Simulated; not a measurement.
# Ir4Mo4, RPBE: a self-consistent calculation at fixed positions

Program: an electronic-structure code (development build), plane waves with its own PAW datasets. The cell is a slab in vacuum. It was generated, and needn't be a real material.

## Input

Lengths are in Å, energies in eV and positions fractional. Keys for the starting density, mixing and convergence are left out.

```yaml
crystal:
  lattice:
    - [4.504421, 0.0, 0.0]
    - [0.1315, 2.837212, 0.0]
    - [0.0, 0.0, 25.06652687]
  atoms:
    - { symbol: Ir, position: [0.224783, 0.401078, 0.43814534], spin: 1.0 }
    - { symbol: Ir, position: [0.182889, 0.399894, 0.62786877], spin: 1.0 }
    - { symbol: Ir, position: [0.749863, 0.436071, 0.37871059], spin: 1.0 }
    - { symbol: Ir, position: [0.655019, 0.386677, 0.56338491], spin: 1.0 }
    - { symbol: Mo, position: [0.242905, 0.021414, 0.33909764], spin: 2.0 }
    - { symbol: Mo, position: [0.19886, 0.883865, 0.53859364], spin: 2.0 }
    - { symbol: Mo, position: [0.711231, 0.954523, 0.46648201], spin: 2.0 }
    - { symbol: Mo, position: [0.692633, 0.900128, 0.66090237], spin: 2.0 }
kpoints:
  mp_grid: { grid: [4, 6, 1], shift: [0.0, 0.5, 0.0] }
magnetization:
  spin_polarized: true
scf:
  occupations: { method: cold, width: 0.0385 }
hamiltonian:
  pseudopotentials: { kind: paw }
  xc: rpbe
efield:
  axis: 3
  dipole_correction: true
basis:
  ecutwfc: 420
```

## Result

- Free energy: -67644.1828 eV per cell, -8455.5228 eV per atom (its zero depends on the PAW datasets)
- Energy extrapolated to zero smearing: -67644.1835 eV per cell
- Valence electrons: 124
- k-points at the start of the run: 12
- Spin: collinear, with every site's spin moment under 0.01 μB

Electrons near each atom are the smooth valence density's integral over a sphere (radii in Å: Ir 1.40, Mo 1.40). The spheres may overlap, only waves up to 11 Å⁻¹ are summed, and the values aren't ionic charges.

| Atom | Electrons |
|---|---|
| Ir 1 | 16.13 |
| Ir 2 | 16.06 |
| Ir 3 | 16.08 |
| Ir 4 | 16.18 |
| Mo 5 | 12.45 |
| Mo 6 | 12.87 |
| Mo 7 | 12.86 |
| Mo 8 | 12.48 |

Long-wave Fourier components of the smooth valence density, as its integral over the cell times exp(-iG·r), in electrons:

| h k l | d, Å | Re | Im |
|---|---|---|---|
| 0 0 1 | 25.067 | -96.8 | 1.08 |
| 0 0 2 | 12.533 | 35.9 | -1.00 |
| 0 0 3 | 8.355 | 15.6 | -0.25 |
| 0 0 4 | 6.267 | -30.0 | 1.52 |
| 0 0 5 | 5.013 | 13.7 | -1.55 |
| 1 0 0 | 4.500 | -2.37 | -1.40 |
| 1 0 1 | 4.429 | -1.65 | -1.04 |
| 1 0 -1 | 4.429 | 5.94 | 2.78 |
| 1 0 2 | 4.235 | -0.86 | 2.58 |
| 1 0 -2 | 4.235 | -2.93 | -2.29 |
| 0 0 6 | 4.178 | 5.55 | 0.17 |
| 1 0 3 | 3.962 | 7.81 | -2.46 |
| 1 0 -3 | 3.962 | -3.41 | 1.35 |
| 1 0 4 | 3.655 | -9.36 | 1.88 |

This state isn't known to be the ground state.
